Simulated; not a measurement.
# Se4HgIn2, a composed functional: a self-consistent calculation at fixed positions

Program: an electronic-structure code (development build), plane waves with its own PAW datasets. The cell is strained, with displaced atoms. It was generated, and needn't be a real material.

## Input

Lengths are in Å, energies in eV and positions fractional. Keys for the starting density, mixing and convergence are left out.

```yaml
crystal:
  lattice:
    - [0.001095, 5.742814, 0.006824]
    - [5.736813, 0.001095, -0.004299]
    - [2.873354, 2.864969, -5.871028]
  atoms:
    - { symbol: Se, position: [0.34425, 0.418837, 0.723169] }
    - { symbol: Se, position: [0.575437, 0.095731, 0.294315] }
    - { symbol: Se, position: [0.949426, 0.852038, 0.768273] }
    - { symbol: Se, position: [0.096662, 0.594673, 0.318819] }
    - { symbol: Hg, position: [0.994142, 0.984987, 0.001241] }
    - { symbol: In, position: [0.752252, 0.323033, 0.490248] }
    - { symbol: In, position: [0.573951, 0.549558, 0.973752] }
kpoints:
  mp_grid: { grid: [4, 4, 3], shift: [0.5, 0.0, 0.5] }
magnetization:
  spin_polarized: false
scf:
  occupations: { method: fermi_dirac, width: 0.0369 }
  lower_state_search: "off"
hamiltonian:
  pseudopotentials: { kind: paw }
  xc: { exchange: slater, correlation: lda }
basis:
  ecutwfc: 420
```

## Result

- Free energy: -45968.9247 eV per cell, -6566.9892 eV per atom (its zero depends on the PAW datasets)
- Energy extrapolated to zero smearing: -45968.9247 eV per cell
- Valence electrons: 110
- k-points at the start of the run: 24
- Spin: not polarised

Electrons near each atom are the smooth valence density's integral over a sphere (radii in Å: Se 1.40, Hg 1.40, In 1.40). The spheres may overlap, only waves up to 11 Å⁻¹ are summed, and the values aren't ionic charges.

| Atom | Electrons |
|---|---|
| Se 1 | 14.95 |
| Se 2 | 14.92 |
| Se 3 | 15.45 |
| Se 4 | 15.35 |
| Hg 5 | 18.85 |
| In 6 | 11.89 |
| In 7 | 11.52 |

Long-wave Fourier components of the smooth valence density, as the integral over the cell of the density times exp(-iG·r), in electrons:

| h k l | d, Å | Re | Im |
|---|---|---|---|
| 0 0 1 | 5.872 | 6.55 | 2.46 |
| 1 0 0 | 5.164 | 12.1 | 6.91 |
| 0 1 1 | 5.158 | 10.2 | 9.56 |
| 1 0 1 | 5.154 | 14.6 | 4.11 |
| 0 1 0 | 5.152 | -1.70 | -0.33 |
| 1 1 1 | 4.059 | 15.0 | 6.54 |
| 1 -1 0 | 4.058 | 12.3 | -9.35 |
| 1 -1 -1 | 3.343 | 36.2 | -42.9 |
| 1 1 0 | 3.340 | 21.4 | 36.1 |
| 1 1 2 | 3.338 | 19.1 | -47.7 |
| 1 -1 1 | 3.334 | 36.4 | 43.2 |
| 1 0 -1 | 3.238 | 2.48 | -4.93 |
| 0 1 2 | 3.236 | -1.98 | -6.25 |
| 0 1 -1 | 3.231 | 17.9 | 16.4 |

This state isn't known to be the ground state.
